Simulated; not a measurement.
# NiRh2Se4, a composed functional: a self-consistent calculation at fixed positions

Program: an electronic-structure code (development build), plane waves with its own PAW datasets. The cell is a slab in vacuum. It was generated, and needn't be a real material.

## Input

Lengths are in Å, energies in eV and positions fractional. Keys for the starting density, mixing and convergence are left out.

```yaml
crystal:
  lattice:
    - [6.49845, 0.0, 0.0]
    - [0.987696, 3.59173, 0.0]
    - [0.0, 0.0, 17.351916]
  atoms:
    - { symbol: Ni, position: [0.918911, 0.02106, 0.055434] }
    - { symbol: Rh, position: [0.055757, 0.467151, 0.294903] }
    - { symbol: Rh, position: [0.27804, 0.779307, 0.140876] }
    - { symbol: Se, position: [0.193436, 0.448682, 0.054799] }
    - { symbol: Se, position: [0.65903, 0.732669, 0.073326] }
    - { symbol: Se, position: [0.977616, 0.001386, 0.205273] }
    - { symbol: Se, position: [0.431831, 0.268904, 0.227235] }
kpoints:
  mp_grid: { grid: [3, 5, 1], shift: [0.0, 0.0, 0.0] }
magnetization:
  spin_polarized: false
scf:
  occupations: { method: cold, width: 0.0408 }
  lower_state_search: "off"
hamiltonian:
  pseudopotentials: { kind: paw }
  xc: { exchange: r2scan, correlation: pbe }
basis:
  ecutwfc: 500
```

## Result

- Free energy: -40582.1719 eV per cell, -5797.4531 eV per atom (its zero depends on the PAW datasets)
- Energy extrapolated to zero smearing: -40582.1712 eV per cell
- Valence electrons: 116
- k-points at the start of the run: 8
- Spin: not polarised

Electrons near each atom are the smooth valence density's integral over a sphere (radii in Å: Ni 1.38, Rh 1.40, Se 1.40). The spheres may overlap, only waves up to 11 Å⁻¹ are summed, and the values aren't ionic charges.

| Atom | Electrons |
|---|---|
| Ni 1 | 17.52 |
| Rh 2 | 16.03 |
| Rh 3 | 16.80 |
| Se 4 | 15.40 |
| Se 5 | 14.98 |
| Se 6 | 15.27 |
| Se 7 | 14.96 |

Long-wave Fourier components of the smooth valence density, as the integral over the cell of the density times exp(-iG·r), in electrons:

| h k l | d, Å | Re | Im |
|---|---|---|---|
| 0 0 1 | 17.352 | 58.4 | -78.2 |
| 0 0 2 | 8.676 | -9.92 | -52.3 |
| 1 0 0 | 6.266 | 24.3 | -17.2 |
| 1 0 1 | 5.893 | -8.79 | -17.5 |
| 1 0 -1 | 5.893 | 24.4 | 12.9 |
| 0 0 3 | 5.784 | -0.31 | -15.0 |
| 1 0 2 | 5.080 | -5.97 | 13.6 |
| 1 0 -2 | 5.080 | 5.13 | 14.3 |
| 0 0 4 | 4.338 | 11.9 | -28.7 |
| 1 0 3 | 4.250 | 21.8 | 7.13 |
| 1 0 -3 | 4.250 | 6.82 | 10.0 |
| 0 1 0 | 3.592 | 2.56 | 3.69 |
| 1 0 4 | 3.567 | 15.3 | -14.7 |
| 1 0 -4 | 3.567 | -0.15 | 18.8 |

This state isn't known to be the ground state. Spin polarisation was switched off, and a magnetic state may lie much lower.
